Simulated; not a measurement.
# Mg2F4, PBE: a self-consistent calculation at fixed positions

Program: an electronic-structure code (development build), plane waves with its own PAW datasets. The cell is strained, with displaced atoms. It was generated, and needn't be a real material.

## Input

Lengths are in Å, energies in eV and positions fractional. Keys for the starting density, mixing and convergence are left out.

```yaml
crystal:
  lattice:
    - [4.727504, -0.004886, 0.027333]
    - [-0.004886, 4.772302, -0.012515]
    - [0.017838, -0.008167, 3.084122]
  atoms:
    - { symbol: Mg, position: [0.00783, 0.007708, 0.088612] }
    - { symbol: Mg, position: [0.51476, 0.468181, 0.533168] }
    - { symbol: F, position: [0.289244, 0.293944, 0.969592] }
    - { symbol: F, position: [0.217751, 0.774464, 0.501393] }
    - { symbol: F, position: [0.695575, 0.690152, 0.037897] }
    - { symbol: F, position: [0.777015, 0.177987, 0.457459] }
kpoints:
  mp_grid: { grid: [4, 4, 6], shift: [0.0, 0.0, 0.5] }
magnetization:
  spin_polarized: false
scf:
  occupations: { method: fermi_dirac, width: 0.0933 }
  lower_state_search: "off"
hamiltonian:
  pseudopotentials: { kind: paw }
  xc: pbe
basis:
  ecutwfc: 420
```

## Result

- Free energy: -7090.3690 eV per cell, -1181.7282 eV per atom (its zero depends on the PAW datasets)
- Energy extrapolated to zero smearing: -7090.3690 eV per cell
- Valence electrons: 48
- k-points at the start of the run: 48
- Spin: not polarised

Electrons near each atom are the smooth valence density's integral over a sphere (radii in Å: Mg 1.40, F 0.96). The spheres may overlap, only waves up to 11 Å⁻¹ are summed, and the values aren't ionic charges.

| Atom | Electrons |
|---|---|
| Mg 1 | 9.94 |
| Mg 2 | 9.87 |
| F 3 | 6.78 |
| F 4 | 6.75 |
| F 5 | 6.75 |
| F 6 | 6.82 |

Long-wave Fourier components of the smooth valence density, as its integral over the cell times exp(-iG·r), in electrons:

| h k l | d, Å | Re | Im |
|---|---|---|---|
| 0 1 0 | 4.772 | -0.19 | -1.60 |
| 1 0 0 | 4.727 | -1.35 | 0.20 |
| 1 -1 0 | 3.362 | 15.8 | -0.80 |
| 1 1 0 | 3.355 | 16.6 | 1.04 |
| 0 0 1 | 3.084 | -1.00 | -4.03 |
| 1 0 1 | 2.597 | 10.5 | -5.92 |
| 0 1 -1 | 2.596 | 5.01 | 5.50 |
| 0 1 1 | 2.584 | 6.79 | -5.08 |
| 1 0 -1 | 2.569 | 4.22 | 4.00 |
| 0 2 0 | 2.386 | -2.71 | -1.20 |
| 2 0 0 | 2.364 | -3.98 | -2.83 |
| 1 -1 1 | 2.286 | 17.4 | -0.56 |
| 1 1 1 | 2.276 | -18.1 | -6.43 |
| 1 1 -1 | 2.265 | -15.5 | -0.19 |

This state isn't known to be the ground state.
